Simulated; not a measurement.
# TbDy5I, r2SCAN: a self-consistent calculation at fixed positions

Program: an electronic-structure code (development build), plane waves with its own PAW datasets. The cell is a crystal's, with a point defect. It was generated, and needn't be a real material.

## Input

Lengths are in Å, energies in eV and positions fractional. Keys for the starting density, mixing and convergence are left out.

```yaml
crystal:
  lattice:
    - [3.537389, 5.796355, 0.034848]
    - [-3.241675, 5.625624, -0.196237]
    - [0.18725, -0.075503, 5.517767]
  atoms:
    - { symbol: Tb, position: [0.98718, 0.024661, 0.006081] }
    - { symbol: Dy, position: [0.524843, 0.474166, 0.494503] }
    - { symbol: Dy, position: [0.478348, 0.004784, 0.530392] }
    - { symbol: Dy, position: [0.03307, 0.478142, 0.51614] }
    - { symbol: Dy, position: [0.354442, 0.347386, 0.970296] }
    - { symbol: Dy, position: [0.625985, 0.682423, 0.016822] }
    - { symbol: I, position: [0.060407, 0.887026, 0.454951] }
kpoints:
  mp_grid: { grid: [3, 3, 3], shift: [0.5, 0.0, 0.0] }
magnetization:
  spin_polarized: false
scf:
  occupations: { method: fermi_dirac }
  lower_state_search: standard
hamiltonian:
  pseudopotentials: { kind: paw }
  xc: r2scan
basis:
  ecutwfc: 500
```

## Result

- Free energy: -70545.6813 eV per cell, -10077.9545 eV per atom (its zero depends on the PAW datasets)
- Energy extrapolated to zero smearing: -70544.8855 eV per cell
- Valence electrons: 136
- k-points at the start of the run: 14
- Spin: not polarised

Electrons near each atom are the smooth valence density's integral over a sphere (radii in Å: Tb 1.40, Dy 1.40, I 1.40). The spheres may overlap, only waves up to 11 Å⁻¹ are summed, and the values aren't ionic charges.

| Atom | Electrons |
|---|---|
| Tb 1 | 16.85 |
| Dy 2 | 18.02 |
| Dy 3 | 18.00 |
| Dy 4 | 17.99 |
| Dy 5 | 17.93 |
| Dy 6 | 17.87 |
| I 7 | 15.33 |

Long-wave Fourier components of the smooth valence density, as its integral over the cell times exp(-iG·r), in electrons:

| h k l | d, Å | Re | Im |
|---|---|---|---|
| 1 0 0 | 5.954 | -10.4 | -8.74 |
| 1 1 0 | 5.704 | 1.36 | 3.34 |
| 0 1 0 | 5.686 | -6.92 | 2.74 |
| 0 0 1 | 5.506 | -14.6 | 1.21 |
| 1 0 1 | 4.136 | 1.21 | 2.11 |
| 0 1 -1 | 4.109 | -1.00 | -1.29 |
| 1 1 -1 | 4.023 | 10.5 | 4.55 |
| 1 0 -1 | 3.955 | -4.60 | 12.3 |
| 1 1 1 | 3.902 | 4.61 | -13.1 |
| 0 1 1 | 3.818 | 11.0 | -5.63 |
| 2 1 0 | 3.391 | 35.7 | 9.39 |
| 1 -1 0 | 3.380 | 30.7 | -4.81 |
| 1 2 0 | 3.242 | 30.4 | 0.92 |
| 2 0 0 | 2.977 | 50.8 | -11.0 |

This state isn't known to be the ground state.
